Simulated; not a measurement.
# Sr2V2O6, r2SCAN +U: a self-consistent calculation at fixed positions

Program: an electronic-structure code (development build), plane waves with its own PAW datasets. The cell matches entry 1512118 of the Crystallography Open Database, at 1.019 times its volume per atom.

## Input

Lengths are in Å, energies in eV and positions fractional. Keys for the starting density, mixing and convergence are left out.

```yaml
crystal:
  lattice:
    - [3.86648272, 0.0, 0.0]
    - [0.0, 7.73296544, 0.0]
    - [0.0, 0.0, 3.86648272]
  atoms:
    - { symbol: Sr, position: [0.0, 0.0, 0.0] }
    - { symbol: Sr, position: [0.0, 0.5, 0.0] }
    - { symbol: V, position: [0.5, 0.25, 0.5] }
    - { symbol: V, position: [0.5, 0.75, 0.5] }
    - { symbol: O, position: [0.5, 0.0, 0.5] }
    - { symbol: O, position: [0.5, 0.5, 0.5] }
    - { symbol: O, position: [0.0, 0.25, 0.5] }
    - { symbol: O, position: [0.0, 0.75, 0.5] }
    - { symbol: O, position: [0.5, 0.25, 0.0] }
    - { symbol: O, position: [0.5, 0.75, 0.0] }
kpoints:
  mp_grid: { grid: [5, 3, 5], shift: [0.5, 0.0, 0.5] }
magnetization:
  spin_polarized: true
scf:
  occupations: { method: cold, width: 0.0425 }
hamiltonian:
  pseudopotentials: { kind: paw }
  xc: r2scan
  hubbard:
    projectors: all-electron-ortho-atomic
    sites: [{ species: V, l: d, u_eff: 2.65 }, { species: O, l: p, u_eff: 3.4 }]
basis:
  ecutwfc: 500
```

## Result

- Free energy: -16358.6989 eV per cell, -1635.8699 eV per atom (its zero depends on the PAW datasets)
- Energy extrapolated to zero smearing: -16358.6989 eV per cell
- Valence electrons: 82
- k-points at the start of the run: 38 (the crystal's symmetry wasn't imposed)
- Spin: collinear
- Total spin moment of the cell: about 2.0 μB

Electrons near each atom are the smooth valence density's integral over a sphere (radii in Å: Sr 1.40, V 1.40, O 0.95). The spheres may overlap, only waves up to 11 Å⁻¹ are summed, and the values aren't ionic charges. The spin moments are the program's own, from other spheres that don't overlap.

| Atom | Electrons | Spin moment, μB |
|---|---|---|
| Sr 1 | 8.05 | 0.00 |
| Sr 2 | 8.05 | 0.00 |
| V 3 | 13.17 | 0.85 |
| V 4 | 13.17 | 0.85 |
| O 5 | 5.82 | 0.00 |
| O 6 | 5.82 | 0.00 |
| O 7 | 5.82 | -0.03 |
| O 8 | 5.82 | -0.03 |
| O 9 | 5.82 | -0.03 |
| O 10 | 5.82 | -0.03 |

Long-wave Fourier components of the smooth valence density, as its integral over the cell times exp(-iG·r), in electrons:

| h k l | d, Å | Re | Im |
|---|---|---|---|
| 0 0 1 | 3.866 | -17.2 | 0.00 |
| 0 2 0 | 3.866 | -17.0 | 0.00 |
| 1 0 0 | 3.866 | -17.2 | 0.00 |
| 0 2 1 | 2.734 | 14.6 | 0.00 |
| 0 2 -1 | 2.734 | 14.6 | 0.00 |
| 1 0 1 | 2.734 | 14.7 | 0.00 |
| 1 0 -1 | 2.734 | 14.7 | 0.00 |
| 1 2 0 | 2.734 | 14.6 | 0.00 |
| 1 -2 0 | 2.734 | 14.6 | 0.00 |
| 1 1 1 | 2.578 | 0.00 | 0.13 |
| 1 1 -1 | 2.578 | 0.00 | -0.13 |
| 1 -1 1 | 2.578 | 0.00 | -0.13 |
| 1 -1 -1 | 2.578 | 0.00 | 0.13 |
| 1 2 1 | 2.232 | 14.6 | 0.00 |

This state isn't known to be the ground state.
